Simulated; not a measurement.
# Hg2Rb4Se4, PBE: a self-consistent calculation at fixed positions

Program: an electronic-structure code (development build), plane waves with its own PAW datasets. The cell is a known structure type with other elements put in, then strained and with its atoms displaced. It was generated, and needn't be a real material.

## Input

Lengths are in Å, energies in eV and positions fractional. Keys for the starting density, mixing and convergence are left out.

```yaml
crystal:
  lattice:
    - [8.347344, -0.027364, -0.190944]
    - [-0.034536, 10.524175, -0.076446]
    - [-0.109907, -0.034864, 4.635481]
  atoms:
    - { symbol: Hg, position: [0.499611, 0.506826, 0.997648] }
    - { symbol: Hg, position: [0.003773, 0.005256, 0.989765] }
    - { symbol: Rb, position: [0.394892, 0.830782, 0.483391] }
    - { symbol: Rb, position: [0.612346, 0.165797, 0.505132] }
    - { symbol: Rb, position: [0.892339, 0.671878, 0.506108] }
    - { symbol: Rb, position: [0.106227, 0.333214, 0.498422] }
    - { symbol: Se, position: [0.226844, 0.595899, 0.994273] }
    - { symbol: Se, position: [0.764804, 0.405499, 0.004047] }
    - { symbol: Se, position: [0.740185, 0.902234, 0.99197] }
    - { symbol: Se, position: [0.269017, 0.089173, 0.993953] }
kpoints:
  mp_grid: { grid: [2, 2, 4], shift: [0.5, 0.0, 0.0] }
magnetization:
  spin_polarized: false
scf:
  occupations: { method: fermi_dirac, width: 0.1118 }
  lower_state_search: "off"
hamiltonian:
  pseudopotentials: { kind: paw }
  xc: pbe
basis:
  ecutwfc: 420
```

## Result

- Free energy: -62581.1150 eV per cell, -6258.1115 eV per atom (its zero depends on the PAW datasets)
- Energy extrapolated to zero smearing: -62581.1149 eV per cell
- Valence electrons: 140
- k-points at the start of the run: 8
- Spin: not polarised

Electrons near each atom are the smooth valence density's integral over a sphere (radii in Å: Hg 1.40, Rb 1.40, Se 1.40). The spheres may overlap, only waves up to 11 Å⁻¹ are summed, and the values aren't ionic charges.

| Atom | Electrons |
|---|---|
| Hg 1 | 18.63 |
| Hg 2 | 18.69 |
| Rb 3 | 7.45 |
| Rb 4 | 7.45 |
| Rb 5 | 7.45 |
| Rb 6 | 7.45 |
| Se 7 | 14.99 |
| Se 8 | 14.99 |
| Se 9 | 15.01 |
| Se 10 | 15.05 |

Long-wave Fourier components of the smooth valence density, as its integral over the cell times exp(-iG·r), in electrons:

| h k l | d, Å | Re | Im |
|---|---|---|---|
| 0 1 0 | 10.523 | 0.35 | 1.23 |
| 1 0 0 | 8.340 | 0.98 | 0.03 |
| 1 -1 0 | 6.559 | 19.1 | 0.08 |
| 1 1 0 | 6.514 | 19.6 | -1.25 |
| 0 2 0 | 5.262 | 41.1 | -1.97 |
| 0 0 1 | 4.631 | 61.6 | 2.35 |
| 1 -2 0 | 4.464 | 36.5 | -2.08 |
| 1 2 0 | 4.436 | -36.5 | -1.20 |
| 0 1 -1 | 4.263 | 0.13 | -0.64 |
| 0 1 1 | 4.216 | -0.09 | 2.04 |
| 2 0 0 | 4.170 | -15.7 | -0.58 |
| 1 0 -1 | 4.132 | 0.60 | -1.67 |
| 1 0 1 | 3.971 | 0.58 | 0.62 |
| 2 -1 0 | 3.886 | 12.5 | 1.62 |

This state isn't known to be the ground state.
